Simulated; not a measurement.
# WS4Cu2, r2SCAN: a self-consistent calculation at fixed positions

Program: an electronic-structure code (development build), plane waves with its own PAW datasets. The cell is a crystal's, with a point defect. It was generated, and needn't be a real material.

## Input

Lengths are in Å, energies in eV and positions fractional. Keys for the starting density, mixing and convergence are left out.

```yaml
crystal:
  lattice:
    - [-0.030821, 5.578291, 0.086661]
    - [5.614738, -0.030821, -0.005247]
    - [2.79681, 2.693599, -5.155239]
  atoms:
    - { symbol: W, position: [0.959025, 0.961355, 0.042588] }
    - { symbol: S, position: [0.010781, 0.514998, 0.989866] }
    - { symbol: Cu, position: [0.494254, 0.965724, 0.011476] }
    - { symbol: S, position: [0.382779, 0.387352, 0.7325] }
    - { symbol: S, position: [0.633756, 0.111366, 0.24039] }
    - { symbol: S, position: [0.841762, 0.887662, 0.780593] }
    - { symbol: Cu, position: [0.103365, 0.604465, 0.293192] }
kpoints:
  mp_grid: { grid: [4, 4, 4], shift: [0.5, 0.0, 0.0] }
magnetization:
  spin_polarized: false
scf:
  occupations: { method: gaussian, width: 0.0877 }
  lower_state_search: "off"
hamiltonian:
  pseudopotentials: { kind: paw }
  xc: r2scan
basis:
  ecutwfc: 500
```

## Result

- Free energy: -27278.9260 eV per cell, -3896.9894 eV per atom (its zero depends on the PAW datasets)
- Energy extrapolated to zero smearing: -27278.9174 eV per cell
- Valence electrons: 76
- k-points at the start of the run: 32
- Spin: not polarised

Electrons near each atom are the smooth valence density's integral over a sphere (radii in Å: W 1.40, S 1.32, Cu 1.40). The spheres may overlap, only waves up to 11 Å⁻¹ are summed, and the values aren't ionic charges.

| Atom | Electrons |
|---|---|
| W 1 | 12.60 |
| S 2 | 5.26 |
| Cu 3 | 18.85 |
| S 4 | 5.11 |
| S 5 | 5.46 |
| S 6 | 5.55 |
| Cu 7 | 18.45 |

Long-wave Fourier components of the smooth valence density, as the integral over the cell of the density times exp(-iG·r), in electrons:

| h k l | d, Å | Re | Im |
|---|---|---|---|
| 0 0 1 | 5.194 | 28.2 | -16.0 |
| 1 0 0 | 4.978 | 7.38 | -4.45 |
| 0 1 1 | 4.943 | 35.3 | 9.70 |
| 0 1 0 | 4.936 | 12.6 | 14.3 |
| 1 0 1 | 4.851 | -12.3 | -6.61 |
| 1 -1 0 | 3.978 | -22.7 | 4.36 |
| 1 1 1 | 3.935 | 2.10 | 0.16 |
| 1 -1 -1 | 3.194 | -5.58 | -18.6 |
| 1 1 0 | 3.168 | -14.2 | 23.3 |
| 1 -1 1 | 3.123 | -6.46 | 24.2 |
| 1 1 2 | 3.106 | -13.8 | -23.8 |
| 1 0 -1 | 2.983 | -1.37 | 14.8 |
| 0 1 2 | 2.949 | 21.1 | -12.0 |
| 0 1 -1 | 2.945 | 14.2 | -3.00 |

This state isn't known to be the ground state.
